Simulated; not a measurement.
# Dy2F6, r2SCAN: a self-consistent calculation at fixed positions

Program: an electronic-structure code (development build), plane waves with its own PAW datasets. The cell is a known structure type with other elements put in, then strained and with its atoms displaced. It was generated, and needn't be a real material.

## Input

Lengths are in Å, energies in eV and positions fractional. Keys for the starting density, mixing and convergence are left out.

```yaml
crystal:
  lattice:
    - [3.604186, -0.104299, -0.101333]
    - [2.069421, -9.55953, 0.051739]
    - [0.09825, 0.038738, -3.549509]
  atoms:
    - { symbol: Dy, position: [0.440727, 0.192007, 0.769898] }
    - { symbol: Dy, position: [0.548636, 0.842234, 0.219706] }
    - { symbol: F, position: [0.006032, 0.90749, 0.693642] }
    - { symbol: F, position: [0.964083, 0.071501, 0.162334] }
    - { symbol: F, position: [0.809893, 0.39946, 0.669413] }
    - { symbol: F, position: [0.154541, 0.644524, 0.260555] }
    - { symbol: F, position: [0.740925, 0.593965, 0.790582] }
    - { symbol: F, position: [0.221134, 0.391835, 0.286058] }
kpoints:
  mp_grid: { grid: [5, 2, 5], shift: [0.5, 0.0, 0.5] }
magnetization:
  spin_polarized: false
scf:
  occupations: { method: fermi_dirac, width: 0.1352 }
  lower_state_search: standard
hamiltonian:
  pseudopotentials: { kind: paw }
  xc: r2scan
basis:
  ecutwfc: 500
```

## Result

- Free energy: -26087.0162 eV per cell, -3260.8770 eV per atom (its zero depends on the PAW datasets)
- Energy extrapolated to zero smearing: -26086.4562 eV per cell
- Valence electrons: 82
- k-points at the start of the run: 26
- Spin: not polarised

Electrons near each atom are the smooth valence density's integral over a sphere (radii in Å: Dy 1.40, F 0.96). The spheres may overlap, only waves up to 11 Å⁻¹ are summed, and the values aren't ionic charges.

| Atom | Electrons |
|---|---|
| Dy 1 | 17.67 |
| Dy 2 | 17.64 |
| F 3 | 6.72 |
| F 4 | 6.71 |
| F 5 | 6.52 |
| F 6 | 6.56 |
| F 7 | 6.47 |
| F 8 | 6.55 |

Long-wave Fourier components of the smooth valence density, as its integral over the cell times exp(-iG·r), in electrons:

| h k l | d, Å | Re | Im |
|---|---|---|---|
| 0 1 0 | 9.494 | 7.66 | -0.10 |
| 0 2 0 | 4.747 | -7.53 | 5.02 |
| 1 1 0 | 3.571 | -13.5 | 2.15 |
| 0 0 1 | 3.545 | 2.40 | -0.24 |
| 1 0 0 | 3.496 | -8.30 | 0.78 |
| 0 1 -1 | 3.347 | -14.2 | 4.19 |
| 0 1 1 | 3.295 | 24.5 | -2.01 |
| 1 2 0 | 3.207 | 15.2 | 4.12 |
| 0 3 0 | 3.164 | -13.5 | 5.77 |
| 1 -1 0 | 3.051 | 1.30 | -2.39 |
| 0 2 -1 | 2.873 | -12.8 | -5.73 |
| 0 2 1 | 2.808 | 9.74 | -8.78 |
| 1 3 0 | 2.690 | 24.0 | -11.4 |
| 1 1 1 | 2.583 | -4.80 | 0.08 |

This state isn't known to be the ground state.
